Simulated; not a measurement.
# Sr2O6H3N, r2SCAN: a self-consistent calculation at fixed positions

Program: an electronic-structure code (development build), plane waves with its own PAW datasets. The cell is a crystal's, with a point defect. It was generated, and needn't be a real material.

## Input

Lengths are in Å, energies in eV and positions fractional. Keys for the starting density, mixing and convergence are left out.

```yaml
crystal:
  lattice:
    - [3.400462, 5.611725, 0.103758]
    - [-3.334106, 5.573414, 0.047909]
    - [0.030095, 0.047186, 3.577281]
  atoms:
    - { symbol: Sr, position: [0.665695, 0.663112, 0.003725] }
    - { symbol: Sr, position: [0.330017, 0.340783, 0.00617] }
    - { symbol: O, position: [0.992235, 0.19173, 0.015454] }
    - { symbol: O, position: [0.188617, 0.811863, 0.992782] }
    - { symbol: H, position: [0.811723, 0.001465, 0.99783] }
    - { symbol: "N", position: [0.003716, 0.007955, 0.981367] }
    - { symbol: O, position: [0.468176, 0.994367, 0.501492] }
    - { symbol: O, position: [0.004663, 0.545605, 0.51341] }
    - { symbol: O, position: [0.548589, 0.443811, 0.499246] }
    - { symbol: H, position: [0.312519, 0.993442, 0.479815] }
    - { symbol: H, position: [0.997279, 0.69411, 0.506162] }
    - { symbol: O, position: [0.692839, 0.305364, 0.520658] }
kpoints:
  mp_grid: { grid: [3, 3, 5], shift: [0.5, 0.5, 0.5] }
magnetization:
  spin_polarized: false
scf:
  occupations: { method: fermi_dirac }
  lower_state_search: "off"
hamiltonian:
  pseudopotentials: { kind: paw }
  xc: r2scan
total_charge: -2
basis:
  ecutwfc: 500
```

## Result

- Free energy: -10927.2166 eV per cell, -910.6014 eV per atom (its zero depends on the PAW datasets)
- Energy extrapolated to zero smearing: -10927.1605 eV per cell
- Valence electrons: 66
- k-points at the start of the run: 23
- Spin: not polarised

Electrons near each atom are the smooth valence density's integral over a sphere (radii in Å: Sr 1.40, O 0.95, H 0.66, N 1.02). The spheres may overlap, only waves up to 11 Å⁻¹ are summed, and the values aren't ionic charges.

| Atom | Electrons |
|---|---|
| Sr 1 | 8.21 |
| Sr 2 | 8.22 |
| O 3 | 6.27 |
| O 4 | 6.02 |
| H 5 | 0.69 |
| N 6 | 6.51 |
| O 7 | 5.83 |
| O 8 | 5.92 |
| O 9 | 7.36 |
| H 10 | 0.93 |
| H 11 | 1.14 |
| O 12 | 7.34 |

Long-wave Fourier components of the smooth valence density, as its integral over the cell times exp(-iG·r), in electrons:

| h k l | d, Å | Re | Im |
|---|---|---|---|
| 1 0 0 | 5.797 | -1.84 | 0.59 |
| 0 1 0 | 5.740 | -5.03 | -4.68 |
| 1 1 0 | 5.591 | 4.92 | -3.78 |
| 0 0 1 | 3.576 | 4.38 | 0.90 |
| 1 -1 0 | 3.367 | 2.37 | -6.21 |
| 2 1 0 | 3.277 | 10.0 | 1.80 |
| 1 2 0 | 3.245 | 5.17 | -9.65 |
| 1 0 1 | 3.082 | 9.80 | -6.93 |
| 1 1 1 | 3.050 | 4.97 | -3.48 |
| 0 1 -1 | 3.036 | 7.45 | 3.69 |
| 0 1 1 | 3.035 | 7.04 | 3.54 |
| 1 0 -1 | 3.006 | 10.6 | -7.74 |
| 1 1 -1 | 2.977 | 5.92 | -5.00 |
| 2 0 0 | 2.899 | 8.15 | -5.43 |

This state isn't known to be the ground state.
